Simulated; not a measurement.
# Fe6Sn2, a composed functional: a self-consistent calculation at fixed positions

Program: an electronic-structure code (development build), plane waves with its own PAW datasets. The cell is a known structure type with other elements put in, then strained and with its atoms displaced. It was generated, and needn't be a real material.

## Input

Lengths are in Å, energies in eV and positions fractional. Keys for the starting density, mixing and convergence are left out.

```yaml
crystal:
  lattice:
    - [4.855338, 0.021642, 0.068608]
    - [0.021642, 4.754604, -0.025341]
    - [0.068608, -0.025341, 4.798251]
  atoms:
    - { symbol: Fe, position: [0.292693, 0.972126, 0.497896] }
    - { symbol: Fe, position: [0.537665, 0.769466, 0.061361] }
    - { symbol: Fe, position: [0.772757, 0.963755, 0.476112] }
    - { symbol: Fe, position: [0.502377, 0.24697, 0.002846] }
    - { symbol: Fe, position: [0.024627, 0.481284, 0.708422] }
    - { symbol: Fe, position: [0.020625, 0.487077, 0.25037] }
    - { symbol: Sn, position: [0.001576, 0.00355, 0.034518] }
    - { symbol: Sn, position: [0.543195, 0.441885, 0.435716] }
kpoints:
  mp_grid: { grid: [2, 2, 2], shift: [0, 0, 0] }
magnetization:
  spin_polarized: false
scf:
  occupations: { method: cold, width: 0.0161 }
hamiltonian:
  pseudopotentials: { kind: paw }
  xc:
    exchange: pbe
    correlation: pbe
    exx: { coeff: 0.171, omega: 0.322 }
basis:
  ecutwfc: 420
```

## Result

The hybrid ran on the mesh above. Its free energy and density were then corrected to a 4×4×4 mesh, by adding the change that a PBE run showed between the two meshes.

- Free energy: -38918.2834 eV per cell, -4864.7854 eV per atom (its zero depends on the PAW datasets)
- Valence electrons: 124
- k-points at the start of the run: 8
- Spin: not polarised

Electrons near each atom are the smooth valence density's integral over a sphere (radii in Å: Fe 1.40, Sn 1.40). The spheres may overlap, only waves up to 11 Å⁻¹ are summed, and the values aren't ionic charges.

| Atom | Electrons |
|---|---|
| Fe 1 | 15.80 |
| Fe 2 | 15.98 |
| Fe 3 | 16.01 |
| Fe 4 | 15.99 |
| Fe 5 | 15.70 |
| Fe 6 | 16.04 |
| Sn 7 | 12.65 |
| Sn 8 | 12.81 |

Long-wave Fourier components of the smooth valence density, as the integral over the cell of the density times exp(-iG·r), in electrons:

| h k l | d, Å | Re | Im |
|---|---|---|---|
| 1 0 0 | 4.854 | -1.22 | 2.76 |
| 0 0 1 | 4.797 | -3.87 | -15.0 |
| 0 1 0 | 4.754 | 2.25 | -1.47 |
| 1 0 1 | 3.461 | -4.17 | 6.42 |
| 1 1 0 | 3.412 | -13.1 | 2.44 |
| 0 1 -1 | 3.395 | -6.42 | -2.04 |
| 1 -1 0 | 3.381 | -7.37 | 0.89 |
| 1 0 -1 | 3.364 | -12.1 | -4.65 |
| 0 1 1 | 3.358 | 1.31 | -3.44 |
| 1 -1 1 | 2.800 | 9.21 | -2.14 |
| 1 1 1 | 2.797 | -0.15 | -2.08 |
| 1 1 -1 | 2.764 | 3.45 | 3.22 |
| 1 -1 -1 | 2.728 | 3.10 | 6.82 |
| 2 0 0 | 2.427 | 32.0 | -6.02 |

This state isn't known to be the ground state. Spin polarisation was switched off, and a magnetic state may lie much lower.
